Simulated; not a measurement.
# In2Co6S4Sn2, a composed functional: a self-consistent calculation at fixed positions

Program: an electronic-structure code (development build), plane waves with its own PAW datasets. The cell is a stack of two films. It was generated, and needn't be a real material.

## Input

Lengths are in Å, energies in eV and positions fractional. Keys for the starting density, mixing and convergence are left out.

```yaml
crystal:
  lattice:
    - [5.515212, 0.006591, 0.037194]
    - [-2.674553, -4.652116, -0.049786]
    - [0.063022, 0.062896, 9.328171]
  atoms:
    - { symbol: In, position: [0.951185, 0.343991, 0.290291] }
    - { symbol: Co, position: [0.448837, 0.862206, 0.287798] }
    - { symbol: Co, position: [0.289236, 0.518761, 0.058519] }
    - { symbol: Co, position: [0.445004, 0.345082, 0.302481] }
    - { symbol: S, position: [0.694457, 0.717541, 0.156799] }
    - { symbol: S, position: [0.1992, 0.969448, 0.432529] }
    - { symbol: In, position: [0.290887, 0.027443, 0.05801] }
    - { symbol: Co, position: [0.385888, 0.987213, 0.818893] }
    - { symbol: Co, position: [0.550078, 0.824428, 0.579523] }
    - { symbol: Co, position: [0.363577, 0.48281, 0.80179] }
    - { symbol: S, position: [0.635439, 0.3701, 0.950919] }
    - { symbol: S, position: [0.123774, 0.596951, 0.680473] }
    - { symbol: Sn, position: [0.554846, 0.337535, 0.583411] }
    - { symbol: Sn, position: [0.86262, 0.97405, 0.807453] }
kpoints:
  mp_grid: { grid: [4, 4, 2], shift: [0.0, 0.0, 0.0] }
magnetization:
  spin_polarized: false
scf:
  occupations: { method: cold, width: 0.0748 }
  lower_state_search: "off"
hamiltonian:
  pseudopotentials: { kind: paw }
  xc: { exchange: { pbe: 0.61, rpbe: 0.39 }, correlation: lyp }
basis:
  ecutwfc: 420
```

## Result

- Free energy: -57628.0874 eV per cell, -4116.2920 eV per atom (its zero depends on the PAW datasets)
- Energy extrapolated to zero smearing: -57628.0884 eV per cell
- Valence electrons: 180
- k-points at the start of the run: 20
- Spin: not polarised

Electrons near each atom are the smooth valence density's integral over a sphere (radii in Å: In 1.40, Co 1.39, S 1.32, Sn 1.40). The spheres may overlap, only waves up to 11 Å⁻¹ are summed, and the values aren't ionic charges.

| Atom | Electrons |
|---|---|
| In 1 | 11.45 |
| Co 2 | 16.96 |
| Co 3 | 16.79 |
| Co 4 | 16.96 |
| S 5 | 5.55 |
| S 6 | 5.56 |
| In 7 | 12.01 |
| Co 8 | 17.16 |
| Co 9 | 16.64 |
| Co 10 | 17.15 |
| S 11 | 5.73 |
| S 12 | 5.58 |
| Sn 13 | 12.41 |
| Sn 14 | 12.24 |

Long-wave Fourier components of the smooth valence density, as its integral over the cell times exp(-iG·r), in electrons:

| h k l | d, Å | Re | Im |
|---|---|---|---|
| 0 0 1 | 9.327 | 6.40 | 3.40 |
| 1 0 0 | 4.778 | -63.3 | -35.5 |
| 1 -1 0 | 4.708 | -0.23 | 15.1 |
| 0 0 2 | 4.663 | -29.6 | 8.22 |
| 0 1 0 | 4.649 | -0.48 | 0.43 |
| 1 0 1 | 4.261 | 5.76 | -24.3 |
| 1 0 -1 | 4.244 | 13.2 | -19.9 |
| 1 -1 1 | 4.235 | 2.92 | 9.43 |
| 0 1 -1 | 4.183 | 4.84 | -12.3 |
| 1 -1 -1 | 4.172 | 9.49 | -5.65 |
| 0 1 1 | 4.138 | -12.8 | 8.13 |
| 1 0 2 | 3.346 | 12.1 | 3.75 |
| 1 -1 2 | 3.345 | 10.4 | -9.95 |
| 1 0 -2 | 3.329 | 0.69 | 0.56 |

This state isn't known to be the ground state.
